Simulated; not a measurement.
# Rb2S, a composed functional: a self-consistent calculation at fixed positions

Program: an electronic-structure code (development build), plane waves with its own PAW datasets. The cell is strained, with displaced atoms. It was generated, and needn't be a real material.

## Input

Lengths are in Å, energies in eV and positions fractional. Keys for the starting density, mixing and convergence are left out.

```yaml
crystal:
  lattice:
    - [0.086666, 3.658797, 3.612381]
    - [3.805701, -0.029835, 3.728882]
    - [3.746913, 3.71651, 0.028953]
  atoms:
    - { symbol: Rb, position: [0.249438, 0.252953, 0.253849] }
    - { symbol: Rb, position: [0.767817, 0.742203, 0.760741] }
    - { symbol: S, position: [0.028132, 0.998429, 0.97767] }
kpoints:
  mp_grid: { grid: [4, 4, 4], shift: [0.0, 0.0, 0.0] }
magnetization:
  spin_polarized: false
scf:
  occupations: { method: fermi_dirac }
  lower_state_search: "off"
hamiltonian:
  pseudopotentials: { kind: paw }
  xc: { exchange: rpw86, correlation: pbe }
basis:
  ecutwfc: 420
```

## Result

- Free energy: -7527.1481 eV per cell, -2509.0494 eV per atom (its zero depends on the PAW datasets)
- Energy extrapolated to zero smearing: -7527.1481 eV per cell
- Valence electrons: 24
- k-points at the start of the run: 36
- Spin: not polarised

Electrons near each atom are the smooth valence density's integral over a sphere (radii in Å: Rb 1.40, S 1.32). The spheres may overlap, only waves up to 11 Å⁻¹ are summed, and the values aren't ionic charges.

| Atom | Electrons |
|---|---|
| Rb 1 | 7.50 |
| Rb 2 | 7.50 |
| S 3 | 5.33 |

Long-wave Fourier components of the smooth valence density, as its integral over the cell times exp(-iG·r), in electrons:

| h k l | d, Å | Re | Im |
|---|---|---|---|
| 0 1 0 | 4.348 | 4.05 | 0.04 |
| 1 1 1 | 4.300 | 3.88 | -0.07 |
| 0 0 1 | 4.256 | 4.59 | 0.60 |
| 1 0 0 | 4.168 | 4.90 | -0.80 |
| 0 1 1 | 3.731 | -6.86 | 0.87 |
| 1 0 1 | 3.702 | -6.70 | 0.90 |
| 1 1 0 | 3.653 | -6.77 | -0.19 |
| 1 2 1 | 2.663 | 9.05 | -0.52 |
| 1 1 2 | 2.639 | 8.83 | -0.66 |
| 0 1 -1 | 2.632 | 8.83 | 0.15 |
| 1 -1 0 | 2.617 | 8.70 | -0.84 |
| 2 1 1 | 2.570 | 8.33 | -1.29 |
| 1 0 -1 | 2.560 | 8.32 | -0.65 |
| 1 2 2 | 2.269 | 1.42 | 0.14 |

This state isn't known to be the ground state.
